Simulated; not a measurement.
# F6AgCoCs2, PBE: a self-consistent calculation at fixed positions

Program: an electronic-structure code (development build), plane waves with its own PAW datasets. The cell is a crystal's, with a point defect. It was generated, and needn't be a real material.

## Input

Lengths are in Å, energies in eV and positions fractional. Keys for the starting density, mixing and convergence are left out.

```yaml
crystal:
  lattice:
    - [-3.254233, 3.318491, 4.263321]
    - [3.234657, -3.256888, 4.201493]
    - [3.166872, 3.169526, -4.216402]
  atoms:
    - { symbol: F, position: [0.746378, 0.229392, 0.952458] }
    - { symbol: F, position: [0.242284, 0.273426, 0.508627] }
    - { symbol: F, position: [0.281248, 0.755411, 0.033909] }
    - { symbol: F, position: [0.755924, 0.703489, 0.493969] }
    - { symbol: Ag, position: [0.522208, 0.995199, 0.505745] }
    - { symbol: Co, position: [0.983317, 0.511866, 0.466748] }
    - { symbol: Cs, position: [0.22651, 0.236683, 0.979131] }
    - { symbol: Cs, position: [0.781106, 0.772816, 0.027329] }
    - { symbol: F, position: [0.738901, 0.234938, 0.473928] }
    - { symbol: F, position: [0.275233, 0.765272, 0.489457] }
kpoints:
  mp_grid: { grid: [4, 4, 4], shift: [0.5, 0.0, 0.0] }
magnetization:
  spin_polarized: false
scf:
  occupations: { method: fermi_dirac, width: 0.0746 }
  lower_state_search: "off"
hamiltonian:
  pseudopotentials: { kind: paw }
  xc: pbe
basis:
  ecutwfc: 420
```

## Result

- Free energy: -28909.3800 eV per cell, -2890.9380 eV per atom (its zero depends on the PAW datasets)
- Energy extrapolated to zero smearing: -28909.3229 eV per cell
- Valence electrons: 96
- k-points at the start of the run: 32
- Spin: not polarised

Electrons near each atom are the smooth valence density's integral over a sphere (radii in Å: F 0.96, Ag 1.40, Co 1.39, Cs 1.40). The spheres may overlap, only waves up to 11 Å⁻¹ are summed, and the values aren't ionic charges.

| Atom | Electrons |
|---|---|
| F 1 | 6.68 |
| F 2 | 6.62 |
| F 3 | 6.64 |
| F 4 | 6.67 |
| Ag 5 | 18.25 |
| Co 6 | 15.95 |
| Cs 7 | 6.71 |
| Cs 8 | 6.71 |
| F 9 | 6.66 |
| F 10 | 6.70 |

Long-wave Fourier components of the smooth valence density, as its integral over the cell times exp(-iG·r), in electrons:

| h k l | d, Å | Re | Im |
|---|---|---|---|
| 1 0 0 | 5.184 | -1.48 | 3.87 |
| 1 0 -1 | 5.115 | 3.01 | -0.52 |
| 0 1 -1 | 5.113 | -2.84 | -4.85 |
| 0 1 0 | 5.094 | 2.04 | 1.35 |
| 1 -1 0 | 4.618 | -31.7 | 1.56 |
| 0 0 1 | 4.495 | -32.0 | -3.48 |
| 1 1 -1 | 4.232 | 31.7 | -1.28 |
| 1 -1 1 | 3.243 | 20.8 | 4.76 |
| 1 -1 -1 | 3.200 | 22.0 | -1.16 |
| 2 0 -1 | 3.141 | -20.6 | 3.67 |
| 0 2 -1 | 3.099 | -20.8 | 3.14 |
| 1 1 0 | 3.092 | -20.6 | -0.44 |
| 1 1 -2 | 3.071 | -20.6 | -0.03 |
| 2 -1 0 | 2.777 | 6.86 | -7.64 |

This state isn't known to be the ground state.
